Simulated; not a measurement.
# Au3In3La3, PBE: a self-consistent calculation at fixed positions

Program: an electronic-structure code (development build), plane waves with its own PAW datasets. The cell is disordered. It was generated, and needn't be a real material.

## Input

Lengths are in Å, energies in eV and positions fractional. Keys for the starting density, mixing and convergence are left out.

```yaml
crystal:
  lattice:
    - [6.911198, -0.381656, -0.199354]
    - [0.021392, 4.81535, -0.404118]
    - [-0.188417, 1.307887, 6.943925]
  atoms:
    - { symbol: Au, position: [0.857682, 0.222105, 0.377804] }
    - { symbol: In, position: [0.247287, 0.253867, 0.371732] }
    - { symbol: In, position: [0.459285, 0.799868, 0.34513] }
    - { symbol: In, position: [0.733678, 0.926645, 0.089213] }
    - { symbol: Au, position: [0.015123, 0.252305, 0.726403] }
    - { symbol: Au, position: [0.085195, 0.736299, 0.415072] }
    - { symbol: La, position: [0.764089, 0.743002, 0.683952] }
    - { symbol: La, position: [0.440725, 0.207798, 0.788135] }
    - { symbol: La, position: [0.169736, 0.66034, 0.007141] }
kpoints:
  mp_grid: { grid: [3, 4, 3], shift: [0.5, 0.0, 0.5] }
magnetization:
  spin_polarized: false
scf:
  occupations: { method: fermi_dirac }
  lower_state_search: "off"
hamiltonian:
  pseudopotentials: { kind: paw }
  xc: pbe
basis:
  ecutwfc: 420
```

## Result

- Free energy: -74991.8961 eV per cell, -8332.4329 eV per atom (its zero depends on the PAW datasets)
- Energy extrapolated to zero smearing: -74991.7671 eV per cell
- Valence electrons: 129
- k-points at the start of the run: 19
- Spin: not polarised

Electrons near each atom are the smooth valence density's integral over a sphere (radii in Å: Au 1.40, In 1.40, La 1.40). The spheres may overlap, only waves up to 11 Å⁻¹ are summed, and the values aren't ionic charges.

| Atom | Electrons |
|---|---|
| Au 1 | 17.93 |
| In 2 | 11.72 |
| In 3 | 11.68 |
| In 4 | 11.57 |
| Au 5 | 17.98 |
| Au 6 | 18.00 |
| La 7 | 8.38 |
| La 8 | 8.33 |
| La 9 | 8.29 |

Long-wave Fourier components of the smooth valence density, as its integral over the cell times exp(-iG·r), in electrons:

| h k l | d, Å | Re | Im |
|---|---|---|---|
| 0 0 1 | 7.019 | -27.2 | -11.4 |
| 1 0 0 | 6.904 | 27.4 | -2.04 |
| 1 0 -1 | 5.078 | -12.2 | 1.38 |
| 0 1 0 | 4.803 | 11.1 | -5.06 |
| 1 0 1 | 4.779 | -17.0 | 10.3 |
| 0 1 1 | 4.161 | 17.3 | -0.23 |
| 1 -1 0 | 4.022 | -8.49 | 24.2 |
| 1 1 0 | 3.868 | -4.03 | 0.42 |
| 0 1 -1 | 3.792 | -12.0 | 12.3 |
| 1 -1 -1 | 3.683 | 0.39 | -10.9 |
| 0 0 2 | 3.509 | -8.50 | 27.9 |
| 1 1 1 | 3.455 | 0.50 | 1.20 |
| 2 0 0 | 3.452 | 3.05 | 0.97 |
| 1 -1 1 | 3.324 | 8.98 | 13.8 |

This state isn't known to be the ground state.
